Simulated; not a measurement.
# Cd2Cr4O8, PBE: a self-consistent calculation at fixed positions

Program: an electronic-structure code (development build), plane waves with its own PAW datasets. The cell is strained, with displaced atoms. It was generated, and needn't be a real material.

## Input

Lengths are in Å, energies in eV and positions fractional. Keys for the starting density, mixing and convergence are left out.

```yaml
crystal:
  lattice:
    - [0.000102, 4.33102, 4.328967]
    - [4.325785, 0.002233, 4.326836]
    - [4.325242, 4.328346, 0.002776]
  atoms:
    - { symbol: Cd, position: [0.000437, 0.991468, 0.009551] }
    - { symbol: Cd, position: [0.245153, 0.252565, 0.24756] }
    - { symbol: Cr, position: [0.626429, 0.624391, 0.62015] }
    - { symbol: Cr, position: [0.135776, 0.610409, 0.610153] }
    - { symbol: Cr, position: [0.616322, 0.622883, 0.12748] }
    - { symbol: Cr, position: [0.633098, 0.135042, 0.620514] }
    - { symbol: O, position: [0.381428, 0.386313, 0.394659] }
    - { symbol: O, position: [0.417686, 0.849678, 0.867456] }
    - { symbol: O, position: [0.388409, 0.38276, 0.85071] }
    - { symbol: O, position: [0.857163, 0.407115, 0.867716] }
    - { symbol: O, position: [0.853079, 0.384889, 0.375216] }
    - { symbol: O, position: [0.854435, 0.867219, 0.867184] }
    - { symbol: O, position: [0.385382, 0.847573, 0.377538] }
    - { symbol: O, position: [0.846935, 0.878295, 0.403759] }
kpoints:
  mp_grid: { grid: [4, 4, 4], shift: [0.0, 0.0, 0.0] }
magnetization:
  spin_polarized: false
scf:
  occupations: { method: fermi_dirac }
  lower_state_search: "off"
hamiltonian:
  pseudopotentials: { kind: paw }
  xc: pbe
basis:
  ecutwfc: 420
```

## Result

- Free energy: -34556.3442 eV per cell, -2468.3103 eV per atom (its zero depends on the PAW datasets)
- Energy extrapolated to zero smearing: -34555.9966 eV per cell
- Valence electrons: 144
- k-points at the start of the run: 36
- Spin: not polarised

Electrons near each atom are the smooth valence density's integral over a sphere (radii in Å: Cd 1.40, Cr 1.40, O 0.95). The spheres may overlap, only waves up to 11 Å⁻¹ are summed, and the values aren't ionic charges.

| Atom | Electrons |
|---|---|
| Cd 1 | 19.19 |
| Cd 2 | 19.34 |
| Cr 3 | 13.60 |
| Cr 4 | 13.57 |
| Cr 5 | 13.70 |
| Cr 6 | 13.63 |
| O 7 | 5.72 |
| O 8 | 5.68 |
| O 9 | 5.69 |
| O 10 | 5.67 |
| O 11 | 5.71 |
| O 12 | 5.66 |
| O 13 | 5.68 |
| O 14 | 5.70 |

Long-wave Fourier components of the smooth valence density, as the integral over the cell of the density times exp(-iG·r), in electrons:

| h k l | d, Å | Re | Im |
|---|---|---|---|
| 1 1 1 | 4.998 | -2.57 | -3.16 |
| 1 0 0 | 4.998 | -3.51 | 3.00 |
| 0 1 0 | 4.995 | -4.20 | 1.97 |
| 0 0 1 | 4.994 | -3.08 | -0.37 |
| 1 0 1 | 4.329 | -1.32 | -1.80 |
| 1 1 0 | 4.327 | 1.14 | 0.41 |
| 0 1 1 | 4.325 | 2.11 | 0.10 |
| 2 1 1 | 3.062 | 27.8 | 0.73 |
| 1 -1 0 | 3.060 | 28.0 | 3.40 |
| 1 1 2 | 3.059 | 27.6 | 1.35 |
| 1 2 1 | 3.059 | 27.7 | 4.70 |
| 1 0 -1 | 3.059 | 27.9 | 1.79 |
| 0 1 -1 | 3.058 | 27.5 | 2.36 |
| 2 0 1 | 2.611 | 24.7 | 21.8 |

This state isn't known to be the ground state. Spin polarisation was switched off, and a magnetic state may lie much lower.
